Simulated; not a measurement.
# Sc2Pb6, PBEsol: a self-consistent calculation at fixed positions

Program: an electronic-structure code (development build), plane waves with its own PAW datasets. The cell is a known structure type with other elements put in, at an estimated volume. It was generated, and needn't be a real material.

## Input

Lengths are in Å, energies in eV and positions fractional. Keys for the starting density, mixing and convergence are left out.

```yaml
crystal:
  lattice:
    - [3.429849, 5.940672, 0.0]
    - [-3.429849, 5.940672, 0.0]
    - [0.0, 0.0, 5.259102]
  atoms:
    - { symbol: Sc, position: [0.3333, 0.3334, 0.25] }
    - { symbol: Sc, position: [0.6666, 0.6667, 0.75] }
    - { symbol: Pb, position: [0.833, 0.833, 0.25] }
    - { symbol: Pb, position: [0.167, 0.666, 0.75] }
    - { symbol: Pb, position: [0.334, 0.833, 0.25] }
    - { symbol: Pb, position: [0.167, 0.167, 0.75] }
    - { symbol: Pb, position: [0.833, 0.334, 0.25] }
    - { symbol: Pb, position: [0.666, 0.167, 0.75] }
kpoints:
  mp_grid: { grid: [3, 3, 4], shift: [0.0, 0.0, 0.0] }
magnetization:
  spin_polarized: false
scf:
  occupations: { method: fermi_dirac }
  lower_state_search: "off"
hamiltonian:
  pseudopotentials: { kind: paw }
  xc: pbesol
basis:
  ecutwfc: 420
```

## Result

- Free energy: -74753.2573 eV per cell, -9344.1572 eV per atom (its zero depends on the PAW datasets)
- Energy extrapolated to zero smearing: -74753.1837 eV per cell
- Valence electrons: 106
- k-points at the start of the run: 12
- Spin: not polarised

Electrons near each atom are the smooth valence density's integral over a sphere (radii in Å: Sc 1.40, Pb 1.40). The spheres may overlap, only waves up to 11 Å⁻¹ are summed, and the values aren't ionic charges.

| Atom | Electrons |
|---|---|
| Sc 1 | 9.37 |
| Sc 2 | 9.37 |
| Pb 3 | 12.07 |
| Pb 4 | 12.07 |
| Pb 5 | 12.07 |
| Pb 6 | 12.07 |
| Pb 7 | 12.07 |
| Pb 8 | 12.07 |

Long-wave Fourier components of the smooth valence density, as its integral over the cell times exp(-iG·r), in electrons:

| h k l | d, Å | Re | Im |
|---|---|---|---|
| 0 1 0 | 5.941 | 2.28 | 0.00 |
| 1 0 0 | 5.941 | 2.28 | 0.00 |
| 1 1 0 | 5.941 | 2.29 | 0.00 |
| 0 1 1 | 3.938 | 3.33 | 0.00 |
| 0 1 -1 | 3.938 | -3.33 | 0.00 |
| 1 0 1 | 3.938 | 3.33 | 0.00 |
| 1 0 -1 | 3.938 | -3.33 | 0.00 |
| 1 1 1 | 3.938 | -3.33 | 0.00 |
| 1 1 -1 | 3.938 | 3.33 | 0.00 |
| 1 -1 0 | 3.430 | -3.13 | 0.01 |
| 1 2 0 | 3.430 | -3.13 | 0.00 |
| 2 1 0 | 3.430 | -3.13 | 0.00 |
| 0 2 0 | 2.970 | -28.4 | 0.00 |
| 2 0 0 | 2.970 | -28.4 | 0.00 |

This state isn't known to be the ground state.
